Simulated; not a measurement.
# Ga2Na2As4K4, BLYP: a self-consistent calculation at fixed positions

Program: an electronic-structure code (development build), plane waves with its own PAW datasets. The cell is strained, with displaced atoms. It was generated, and needn't be a real material.

## Input

Lengths are in Å, energies in eV and positions fractional. Keys for the starting density, mixing and convergence are left out.

```yaml
crystal:
  lattice:
    - [0.2191, 0.122717, 6.663456]
    - [6.491071, 0.173882, 0.224417]
    - [3.327205, 7.295955, -3.081292]
  atoms:
    - { symbol: Ga, position: [0.744835, 0.525559, 0.006047] }
    - { symbol: Ga, position: [0.25327, 0.483534, 0.99741] }
    - { symbol: Na, position: [0.255832, 0.04042, 0.99044] }
    - { symbol: Na, position: [0.747056, 0.994513, 0.986576] }
    - { symbol: As, position: [0.584297, 0.614584, 0.157151] }
    - { symbol: As, position: [0.433469, 0.416105, 0.79962] }
    - { symbol: As, position: [0.880238, 0.770971, 0.801613] }
    - { symbol: As, position: [0.12333, 0.188077, 0.198514] }
    - { symbol: K, position: [0.83848, 0.423675, 0.646084] }
    - { symbol: K, position: [0.194081, 0.55474, 0.369049] }
    - { symbol: K, position: [0.680163, 0.058985, 0.349148] }
    - { symbol: K, position: [0.302298, 0.962748, 0.659067] }
kpoints:
  mp_grid: { grid: [3, 3, 3], shift: [0.5, 0.5, 0.0] }
magnetization:
  spin_polarized: false
scf:
  occupations: { method: fermi_dirac, width: 0.0297 }
  lower_state_search: "off"
hamiltonian:
  pseudopotentials: { kind: paw }
  xc: blyp
basis:
  ecutwfc: 420
```

## Result

- Free energy: -36210.1949 eV per cell, -3017.5162 eV per atom (its zero depends on the PAW datasets)
- Energy extrapolated to zero smearing: -36210.1949 eV per cell
- Valence electrons: 140
- k-points at the start of the run: 14
- Spin: not polarised

Electrons near each atom are the smooth valence density's integral over a sphere (radii in Å: Ga 1.40, Na 1.40, As 1.40, K 1.40). The spheres may overlap, only waves up to 11 Å⁻¹ are summed, and the values aren't ionic charges.

| Atom | Electrons |
|---|---|
| Ga 1 | 12.42 |
| Ga 2 | 12.12 |
| Na 3 | 8.41 |
| Na 4 | 8.40 |
| As 5 | 14.39 |
| As 6 | 14.18 |
| As 7 | 14.22 |
| As 8 | 14.14 |
| K 9 | 7.87 |
| K 10 | 7.87 |
| K 11 | 7.85 |
| K 12 | 7.87 |

Long-wave Fourier components of the smooth valence density, as its integral over the cell times exp(-iG·r), in electrons:

| h k l | d, Å | Re | Im |
|---|---|---|---|
| 0 0 1 | 7.259 | 42.7 | 3.32 |
| 1 0 0 | 6.126 | -4.74 | 0.10 |
| 0 1 1 | 6.029 | -23.0 | -1.09 |
| 1 0 -1 | 5.967 | -0.85 | 2.89 |
| 0 1 0 | 5.803 | -21.3 | 0.02 |
| 1 1 0 | 4.799 | -7.34 | -2.79 |
| 1 -1 -1 | 4.493 | 4.00 | -0.23 |
| 1 1 1 | 4.125 | -23.0 | -3.54 |
| 1 0 1 | 3.979 | -9.84 | 2.31 |
| 0 1 2 | 3.975 | -5.43 | 3.37 |
| 1 1 -1 | 3.892 | 16.2 | -4.57 |
| 1 0 -2 | 3.850 | -0.57 | -0.13 |
| 1 -1 -2 | 3.841 | -13.0 | 8.70 |
| 1 -1 0 | 3.800 | 31.0 | -0.97 |

This state isn't known to be the ground state.
